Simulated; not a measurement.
# Br6Ni2Cs2, HSE06: a self-consistent calculation at fixed positions

Program: an electronic-structure code (development build), plane waves with its own PAW datasets. The cell is a known structure type with other elements put in, then strained and with its atoms displaced. It was generated, and needn't be a real material.

## Input

Lengths are in Å, energies in eV and positions fractional. Keys for the starting density, mixing and convergence are left out.

```yaml
crystal:
  lattice:
    - [3.772205, 6.702454, 0.030894]
    - [-3.915125, 6.784968, -0.009755]
    - [0.034853, 0.010464, 6.541656]
  atoms:
    - { symbol: Br, position: [0.160799, 0.674772, 0.265113] }
    - { symbol: Br, position: [0.310394, 0.844271, 0.775318] }
    - { symbol: Br, position: [0.166467, 0.158282, 0.276658] }
    - { symbol: Br, position: [0.835044, 0.329358, 0.780921] }
    - { symbol: Br, position: [0.672659, 0.155695, 0.27001] }
    - { symbol: Br, position: [0.846181, 0.834282, 0.769457] }
    - { symbol: Ni, position: [0.987056, 0.006102, 0.988068] }
    - { symbol: Ni, position: [0.997616, 0.994944, 0.497098] }
    - { symbol: Cs, position: [0.327991, 0.339117, 0.754171] }
    - { symbol: Cs, position: [0.667034, 0.661875, 0.250141] }
kpoints:
  mp_grid: { grid: [2, 2, 2], shift: [0, 0, 0] }
magnetization:
  spin_polarized: false
scf:
  occupations: { method: gaussian, width: 0.184 }
hamiltonian:
  pseudopotentials: { kind: paw }
  xc: hse06
basis:
  ecutwfc: 420
```

## Result

The hybrid ran on the mesh above. Its free energy and density were then corrected to a 3×3×3 mesh, by adding the change that a PBE run showed between the two meshes.

- Free energy: -39745.8047 eV per cell, -3974.5805 eV per atom (its zero depends on the PAW datasets)
- Valence electrons: 96
- k-points at the start of the run: 8
- Spin: not polarised

Electrons near each atom are the smooth valence density's integral over a sphere (radii in Å: Br 1.40, Ni 1.38, Cs 1.40). The spheres may overlap, only waves up to 11 Å⁻¹ are summed, and the values aren't ionic charges.

| Atom | Electrons |
|---|---|
| Br 1 | 6.07 |
| Br 2 | 6.05 |
| Br 3 | 6.03 |
| Br 4 | 6.06 |
| Br 5 | 6.05 |
| Br 6 | 6.06 |
| Ni 7 | 17.01 |
| Ni 8 | 16.94 |
| Cs 9 | 6.68 |
| Cs 10 | 6.69 |

Long-wave Fourier components of the smooth valence density, as the integral over the cell of the density times exp(-iG·r), in electrons:

| h k l | d, Å | Re | Im |
|---|---|---|---|
| 1 1 0 | 6.742 | 33.8 | 1.84 |
| 0 1 0 | 6.739 | 33.5 | 0.11 |
| 1 0 0 | 6.617 | 34.3 | 1.05 |
| 0 0 1 | 6.541 | 0.64 | 0.82 |
| 0 1 -1 | 4.712 | -2.11 | -0.69 |
| 1 1 1 | 4.703 | -1.21 | 0.19 |
| 1 1 -1 | 4.687 | 2.10 | -2.37 |
| 1 0 1 | 4.677 | 1.71 | 3.80 |
| 0 1 1 | 4.676 | 1.25 | 0.49 |
| 1 0 -1 | 4.627 | -1.71 | 0.35 |
| 1 2 0 | 3.917 | 30.3 | 1.81 |
| 2 1 0 | 3.845 | 30.3 | 2.68 |
| 1 -1 0 | 3.843 | 30.1 | 0.52 |
| 2 2 0 | 3.371 | 13.6 | 2.27 |

This state isn't known to be the ground state. Spin polarisation was switched off, and a magnetic state may lie much lower.
